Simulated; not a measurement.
# AgAu6Rb2, a composed functional: a self-consistent calculation at fixed positions

Program: an electronic-structure code (development build), plane waves with its own PAW datasets. The cell is disordered. It was generated, and needn't be a real material.

## Input

Lengths are in Å, energies in eV and positions fractional. Keys for the starting density, mixing and convergence are left out.

```yaml
crystal:
  lattice:
    - [6.55446, -1.088671, -0.783537]
    - [-0.331512, 6.129997, 0.660339]
    - [-0.827772, -0.531445, 6.006684]
  atoms:
    - { symbol: Ag, position: [0.302576, 0.083486, 0.786442] }
    - { symbol: Au, position: [0.655649, 0.427072, 0.803097] }
    - { symbol: Au, position: [0.528989, 0.750099, 0.052009] }
    - { symbol: Au, position: [0.146839, 0.528523, 0.803188] }
    - { symbol: Au, position: [0.341524, 0.416419, 0.288375] }
    - { symbol: Au, position: [0.913793, 0.139083, 0.916244] }
    - { symbol: Au, position: [0.486124, 0.761505, 0.596551] }
    - { symbol: Rb, position: [0.742525, 0.187256, 0.378076] }
    - { symbol: Rb, position: [0.029673, 0.759869, 0.267497] }
kpoints:
  mp_grid: { grid: [3, 3, 3], shift: [0.5, 0.5, 0.0] }
magnetization:
  spin_polarized: false
scf:
  occupations: { method: fermi_dirac }
  lower_state_search: "off"
hamiltonian:
  pseudopotentials: { kind: paw }
  xc: { exchange: pbe, correlation: lyp }
basis:
  ecutwfc: 420
```

## Result

- Free energy: -92930.8865 eV per cell, -10325.6541 eV per atom (its zero depends on the PAW datasets)
- Energy extrapolated to zero smearing: -92930.8323 eV per cell
- Valence electrons: 151
- k-points at the start of the run: 14
- Spin: not polarised

Electrons near each atom are the smooth valence density's integral over a sphere (radii in Å: Ag 1.40, Au 1.40, Rb 1.40). The spheres may overlap, only waves up to 11 Å⁻¹ are summed, and the values aren't ionic charges.

| Atom | Electrons |
|---|---|
| Ag 1 | 17.91 |
| Au 2 | 17.80 |
| Au 3 | 17.81 |
| Au 4 | 17.77 |
| Au 5 | 17.76 |
| Au 6 | 17.77 |
| Au 7 | 17.81 |
| Rb 8 | 7.51 |
| Rb 9 | 7.50 |

Long-wave Fourier components of the smooth valence density, as its integral over the cell times exp(-iG·r), in electrons:

| h k l | d, Å | Re | Im |
|---|---|---|---|
| 1 0 0 | 6.334 | -26.2 | -13.7 |
| 0 1 0 | 6.011 | -16.1 | -0.23 |
| 0 0 1 | 5.914 | 21.4 | 32.4 |
| 1 -1 0 | 4.958 | 3.56 | 28.7 |
| 1 0 -1 | 4.940 | 8.17 | 5.55 |
| 0 1 -1 | 4.277 | -5.41 | -8.45 |
| 0 1 1 | 4.157 | 10.6 | -3.37 |
| 1 -1 -1 | 4.140 | -5.16 | 21.7 |
| 1 1 0 | 3.937 | 12.8 | -14.9 |
| 1 0 1 | 3.891 | 11.7 | 6.68 |
| 1 1 -1 | 3.559 | -24.5 | -7.97 |
| 1 -1 1 | 3.531 | 14.1 | -7.23 |
| 2 0 0 | 3.167 | 5.65 | 2.57 |
| 2 0 -1 | 3.113 | -9.94 | 3.16 |

This state isn't known to be the ground state.
